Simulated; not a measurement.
# Mn2Se4Cs4, ωPBEh: a self-consistent calculation at fixed positions

Program: an electronic-structure code (development build), plane waves with its own PAW datasets. The cell is a known structure type with other elements put in, at an estimated volume. It was generated, and needn't be a real material.

## Input

Lengths are in Å, energies in eV and positions fractional. Keys for the starting density, mixing and convergence are left out.

```yaml
crystal:
  lattice:
    - [0.0, 0.0, 6.495388]
    - [7.685298, 0.0, 0.0]
    - [3.842649, 6.977935, -3.247694]
  atoms:
    - { symbol: Mn, position: [0.25, 0.0, 0.0] }
    - { symbol: Mn, position: [0.75, 0.0, 0.0] }
    - { symbol: Se, position: [0.9047, 0.2732, 0.8094] }
    - { symbol: Se, position: [0.0953, 0.7268, 0.1906] }
    - { symbol: Se, position: [0.5953, 0.0826, 0.1906] }
    - { symbol: Se, position: [0.4047, 0.9174, 0.8094] }
    - { symbol: Cs, position: [0.1504, 0.1924, 0.3008] }
    - { symbol: Cs, position: [0.8496, 0.8076, 0.6992] }
    - { symbol: Cs, position: [0.3496, 0.4932, 0.6992] }
    - { symbol: Cs, position: [0.6504, 0.5068, 0.3008] }
kpoints:
  mp_grid: { grid: [2, 2, 2], shift: [0, 0, 0] }
magnetization:
  spin_polarized: false
scf:
  occupations: { method: fermi_dirac, width: 0.0145 }
hamiltonian:
  pseudopotentials: { kind: paw }
  xc: wpbeh
basis:
  ecutwfc: 420
```

## Result

The hybrid ran on the mesh above. Its free energy and density were then corrected to a 3×3×3 mesh, by adding the change that a PBE run showed between the two meshes.

- Free energy: -52367.8438 eV per cell, -5236.7844 eV per atom (its zero depends on the PAW datasets)
- Valence electrons: 130
- k-points at the start of the run: 5
- Spin: not polarised

Electrons near each atom are the smooth valence density's integral over a sphere (radii in Å: Mn 1.40, Se 1.40, Cs 1.40). The spheres may overlap, only waves up to 11 Å⁻¹ are summed, and the values aren't ionic charges.

| Atom | Electrons |
|---|---|
| Mn 1 | 14.31 |
| Mn 2 | 14.31 |
| Se 3 | 15.08 |
| Se 4 | 15.08 |
| Se 5 | 15.08 |
| Se 6 | 15.08 |
| Cs 7 | 6.69 |
| Cs 8 | 6.69 |
| Cs 9 | 6.69 |
| Cs 10 | 6.69 |

Long-wave Fourier components of the smooth valence density, as its integral over the cell times exp(-iG·r), in electrons:

| h k l | d, Å | Re | Im |
|---|---|---|---|
| 0 0 1 | 6.978 | 40.6 | 0.00 |
| 0 1 0 | 6.732 | 40.1 | 0.00 |
| 0 1 1 | 6.732 | 40.1 | 0.00 |
| 1 1 1 | 4.043 | 28.2 | 0.00 |
| 1 1 -1 | 4.043 | -28.2 | 0.00 |
| 1 -1 0 | 4.043 | -28.2 | 0.00 |
| 1 -1 -2 | 4.043 | 28.2 | 0.00 |
| 0 1 -1 | 3.980 | 28.4 | 0.00 |
| 0 1 2 | 3.980 | 28.4 | 0.00 |
| 0 2 1 | 3.843 | -14.6 | 0.00 |
| 0 0 2 | 3.489 | -25.3 | 0.00 |
| 0 2 0 | 3.366 | 13.1 | 0.00 |
| 0 2 2 | 3.366 | 13.1 | 0.00 |
| 2 0 -1 | 3.248 | 38.2 | 0.00 |

This state isn't known to be the ground state.
